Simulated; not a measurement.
# Ho4Ir8, PBE +U: a self-consistent calculation at fixed positions

Program: an electronic-structure code (development build), plane waves with its own PAW datasets. The cell matches entry 1523599 of the Crystallography Open Database, at 1.016 times its volume per atom.

## Input

Lengths are in Å, energies in eV and positions fractional. Keys for the starting density, mixing and convergence are left out.

```yaml
crystal:
  lattice:
    - [0.0, 7.54275894, 7.54275894]
    - [3.77137947, 0.0, 3.77137947]
    - [3.77137947, 3.77137947, 0.0]
  atoms:
    - { symbol: Ho, position: [0.0, 0.0, 0.0] }
    - { symbol: Ho, position: [0.5, 0.0, 0.0] }
    - { symbol: Ho, position: [0.125, 0.25, 0.25] }
    - { symbol: Ho, position: [0.625, 0.25, 0.25] }
    - { symbol: Ir, position: [0.3125, 0.625, 0.625] }
    - { symbol: Ir, position: [0.8125, 0.625, 0.625] }
    - { symbol: Ir, position: [0.0625, 0.625, 0.625] }
    - { symbol: Ir, position: [0.5625, 0.625, 0.625] }
    - { symbol: Ir, position: [0.3125, 0.625, 0.125] }
    - { symbol: Ir, position: [0.8125, 0.625, 0.125] }
    - { symbol: Ir, position: [0.3125, 0.125, 0.625] }
    - { symbol: Ir, position: [0.8125, 0.125, 0.625] }
kpoints:
  mp_grid: { grid: [2, 4, 4], shift: [0.0, 0.0, 0.0] }
magnetization:
  spin_polarized: true
scf:
  occupations: { method: fermi_dirac }
hamiltonian:
  pseudopotentials: { kind: paw }
  xc: pbe
  hubbard:
    projectors: atomic
    sites:
      - { species: Ho, l: f, u_eff: 6.29 }
      - { species: Ir, l: d, u_eff: 1.37 }
basis:
  ecutwfc: 420
```

## Result

- Free energy: -140760.2887 eV per cell, -11730.0241 eV per atom (its zero depends on the PAW datasets)
- Energy extrapolated to zero smearing: -140760.1647 eV per cell
- Valence electrons: 220
- k-points at the start of the run: 20 (the crystal's symmetry wasn't imposed)
- Spin: collinear

Electrons near each atom are the smooth valence density's integral over a sphere (radii in Å: Ho 1.40, Ir 1.40). The spheres may overlap, only waves up to 11 Å⁻¹ are summed, and the values aren't ionic charges. The spin moments are the program's own, from other spheres that don't overlap.

| Atom | Electrons | Spin moment, μB |
|---|---|---|
| Ho 1 | 18.83 | 4.05 |
| Ho 2 | 18.83 | 4.05 |
| Ho 3 | 18.83 | 4.05 |
| Ho 4 | 18.83 | 4.05 |
| Ir 5 | 16.18 | -0.05 |
| Ir 6 | 16.18 | -0.05 |
| Ir 7 | 16.18 | -0.05 |
| Ir 8 | 16.18 | -0.05 |
| Ir 9 | 16.18 | -0.05 |
| Ir 10 | 16.18 | -0.05 |
| Ir 11 | 16.18 | -0.05 |
| Ir 12 | 16.18 | -0.05 |

Long-wave Fourier components of the smooth valence density, as its integral over the cell times exp(-iG·r), in electrons:

| h k l | d, Å | Re | Im |
|---|---|---|---|
| 0 0 1 | 4.355 | -4.04 | 4.04 |
| 0 1 0 | 4.355 | -4.04 | 4.04 |
| 2 0 0 | 4.355 | -4.04 | 4.04 |
| 2 1 1 | 4.355 | -4.04 | -4.04 |
| 0 1 -1 | 2.667 | 48.6 | 0.00 |
| 2 0 -1 | 2.667 | 48.6 | 0.00 |
| 2 1 2 | 2.667 | 48.6 | 0.00 |
| 2 2 1 | 2.667 | 48.6 | 0.00 |
| 2 -1 0 | 2.667 | 48.6 | 0.00 |
| 4 1 1 | 2.667 | 48.6 | 0.00 |
| 0 1 2 | 2.274 | 41.3 | 41.3 |
| 0 2 1 | 2.274 | 41.3 | 41.3 |
| 2 0 2 | 2.274 | 41.3 | 41.3 |
| 2 1 -1 | 2.274 | 41.3 | -41.3 |

This state isn't known to be the ground state. An open f shell has many self-consistent states, and a run often ends in a higher one.
